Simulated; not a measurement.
# Rh3LaGa2, PBE: a self-consistent calculation at fixed positions

Program: an electronic-structure code (development build), plane waves with its own PAW datasets. The cell is a known structure type with other elements put in, then strained and with its atoms displaced. It was generated, and needn't be a real material.

## Input

Lengths are in Å, energies in eV and positions fractional. Keys for the starting density, mixing and convergence are left out.

```yaml
crystal:
  lattice:
    - [5.667512, 0.021127, 0.008432]
    - [-2.815459, 4.70956, 0.030068]
    - [0.005894, 0.027672, 3.780824]
  atoms:
    - { symbol: Rh, position: [0.515056, 0.030127, 0.562008] }
    - { symbol: Rh, position: [0.501959, 0.500615, 0.565457] }
    - { symbol: Rh, position: [0.996405, 0.555785, 0.482781] }
    - { symbol: La, position: [0.999887, 0.984654, 0.909848] }
    - { symbol: Ga, position: [0.341666, 0.584914, 0.985951] }
    - { symbol: Ga, position: [0.619489, 0.307396, 0.00905] }
kpoints:
  mp_grid: { grid: [4, 4, 5], shift: [0.0, 0.0, 0.0] }
magnetization:
  spin_polarized: false
scf:
  occupations: { method: tetrahedron }
  lower_state_search: "off"
hamiltonian:
  pseudopotentials: { kind: paw }
  xc: pbe
basis:
  ecutwfc: 420
```

## Result

- Free energy: -33026.0914 eV per cell, -5504.3486 eV per atom (its zero depends on the PAW datasets)
- Valence electrons: 88
- k-points at the start of the run: 42
- Spin: not polarised

Electrons near each atom are the smooth valence density's integral over a sphere (radii in Å: Rh 1.40, La 1.40, Ga 1.40). The spheres may overlap, only waves up to 11 Å⁻¹ are summed, and the values aren't ionic charges.

| Atom | Electrons |
|---|---|
| Rh 1 | 16.57 |
| Rh 2 | 17.00 |
| Rh 3 | 16.36 |
| La 4 | 8.33 |
| Ga 5 | 13.07 |
| Ga 6 | 13.00 |

Long-wave Fourier components of the smooth valence density, as its integral over the cell times exp(-iG·r), in electrons:

| h k l | d, Å | Re | Im |
|---|---|---|---|
| 1 0 0 | 4.875 | -21.1 | 0.10 |
| 1 -1 0 | 4.843 | -9.70 | -6.50 |
| 0 1 0 | 4.720 | -19.8 | -1.78 |
| 0 0 1 | 3.780 | -10.8 | 11.9 |
| 1 0 1 | 3.002 | 1.46 | -10.2 |
| 1 -1 -1 | 2.987 | 11.3 | 1.49 |
| 1 0 -1 | 2.973 | 0.17 | 4.80 |
| 1 -1 1 | 2.973 | 9.10 | 8.92 |
| 0 1 1 | 2.972 | 2.47 | -2.95 |
| 0 1 -1 | 2.930 | 2.19 | -7.66 |
| 2 -1 0 | 2.834 | 9.21 | -5.55 |
| 1 1 0 | 2.760 | 9.79 | 14.0 |
| 1 -2 0 | 2.742 | 3.89 | -4.80 |
| 2 0 0 | 2.438 | 25.8 | -2.11 |

This state isn't known to be the ground state.
